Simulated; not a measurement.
# O2, r2SCAN: a self-consistent calculation at fixed positions

Program: an electronic-structure code (development build), plane waves with its own PAW datasets. The system is an isolated atom, molecule or cluster in a periodic box.

## Input

Lengths are in Å, energies in eV and positions fractional. Keys for the starting density, mixing and convergence are left out.

```yaml
crystal:
  lattice:
    - [8.981487, 0.0, 0.0]
    - [0.0, 9.510262, 0.0]
    - [0.0, 0.0, 8.302896]
  atoms:
    - { symbol: O, position: [0.470649019, 0.448623946, 0.51103429], spin: 0.5 }
    - { symbol: O, position: [0.529350981, 0.551376054, 0.48896571], spin: 0.5 }
kpoints:
  mp_grid: { grid: [1, 1, 1], shift: [0.0, 0.0, 0.0] }
magnetization:
  spin_polarized: true
scf:
  occupations: { method: fermi_dirac, width: 0.0107 }
hamiltonian:
  pseudopotentials: { kind: paw }
  xc: r2scan
basis:
  ecutwfc: 500
total_charge: -1
```

## Result

- Free energy: -1133.3644 eV per cell, -566.6822 eV per atom (its zero depends on the PAW datasets)
- Energy extrapolated to zero smearing: -1133.3618 eV per cell
- Valence electrons: 13
- k-points at the start of the run: 1
- Spin: collinear
- Total spin moment of the cell: about 1.1 μB

Electrons near each atom are the smooth valence density's integral over a sphere (radii in Å: O 0.95). The spheres may overlap, only waves up to 11 Å⁻¹ are summed, and the values aren't ionic charges. The spin moments are the program's own, from other spheres that don't overlap.

| Atom | Electrons | Spin moment, μB |
|---|---|---|
| O 1 | 6.28 | 0.42 |
| O 2 | 6.28 | 0.42 |

Long-wave Fourier components of the smooth valence density, as its integral over the cell times exp(-iG·r), in electrons:

| h k l | d, Å | Re | Im |
|---|---|---|---|
| 0 1 0 | 9.510 | -11.0 | 0.00 |
| 1 0 0 | 8.982 | -11.6 | 0.00 |
| 0 0 1 | 8.303 | -11.6 | 0.00 |
| 1 1 0 | 6.530 | 9.88 | 0.00 |
| 1 -1 0 | 6.530 | 11.2 | 0.00 |
| 0 1 1 | 6.255 | 10.9 | 0.00 |
| 0 1 -1 | 6.255 | 10.4 | 0.00 |
| 1 0 1 | 6.097 | 11.2 | 0.00 |
| 1 0 -1 | 6.097 | 10.9 | 0.00 |
| 1 1 1 | 5.133 | -9.75 | 0.00 |
| 1 1 -1 | 5.133 | -8.99 | 0.00 |
| 1 -1 1 | 5.133 | -10.6 | 0.00 |
| 1 -1 -1 | 5.133 | -10.8 | 0.00 |
| 0 2 0 | 4.755 | 8.33 | 0.00 |

This state isn't known to be the ground state.
